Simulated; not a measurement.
# BiI, PBE0 with spin-orbit coupling: a self-consistent calculation at fixed positions

Program: an electronic-structure code (development build), plane waves with its own PAW datasets. The cell is a crystal's, with a point defect. It was generated, and needn't be a real material.

## Input

Lengths are in Å, energies in eV and positions fractional. Keys for the starting density, mixing and convergence are left out.

```yaml
crystal:
  lattice:
    - [4.247107, 0.036735, 0.0835]
    - [0.036735, 4.414477, 0.023507]
    - [0.0835, 0.023507, 4.393151]
  atoms:
    - { symbol: Bi, position: [0.983151, 0.991784, 0.011866] }
    - { symbol: I, position: [0.502108, 0.465305, 0.500848] }
kpoints:
  mp_grid: { grid: [3, 2, 3], shift: [0, 0, 0] }
magnetization:
  noncollinear: true
  spin_orbit: true
scf:
  occupations: { method: fermi_dirac }
hamiltonian:
  pseudopotentials: { kind: paw_fr }
  xc: pbe0
basis:
  ecutwfc: 420
```

## Result

The hybrid ran on the mesh above. Its free energy and density were then corrected to a 4×4×4 mesh, by adding the change that a PBE run showed between the two meshes.

- Free energy: -19924.0236 eV per cell, -9962.0118 eV per atom (its zero depends on the PAW datasets)
- Valence electrons: 32
- k-points at the start of the run: 10
- Spin: spinor wavefunctions, with every site's spin moment under 0.01 μB

Electrons near each atom are the smooth valence density's integral over a sphere (radii in Å: Bi 1.40, I 1.40). The spheres may overlap, only waves up to 11 Å⁻¹ are summed, and the values aren't ionic charges.

| Atom | Electrons |
|---|---|
| Bi 1 | 12.68 |
| I 2 | 15.05 |

Long-wave Fourier components of the smooth valence density, as the integral over the cell of the density times exp(-iG·r), in electrons:

| h k l | d, Å | Re | Im |
|---|---|---|---|
| 0 1 0 | 4.414 | -2.08 | -2.28 |
| 0 0 1 | 4.391 | -2.42 | -0.73 |
| 1 0 0 | 4.244 | -2.45 | 1.28 |
| 0 1 1 | 3.129 | 18.5 | 2.03 |
| 1 0 1 | 3.112 | 18.6 | 0.06 |
| 0 1 -1 | 3.097 | 18.2 | 3.33 |
| 1 1 0 | 3.085 | 18.2 | 3.38 |
| 1 -1 0 | 3.034 | 17.9 | -1.91 |
| 1 0 -1 | 2.994 | 17.9 | 1.34 |
| 1 1 1 | 2.567 | -1.90 | -1.17 |
| 1 -1 1 | 2.521 | -1.79 | 1.86 |
| 1 1 -1 | 2.484 | -1.99 | -0.28 |
| 1 -1 -1 | 2.473 | -1.83 | 2.67 |
| 0 2 0 | 2.207 | 11.9 | 3.62 |

This state isn't known to be the ground state.
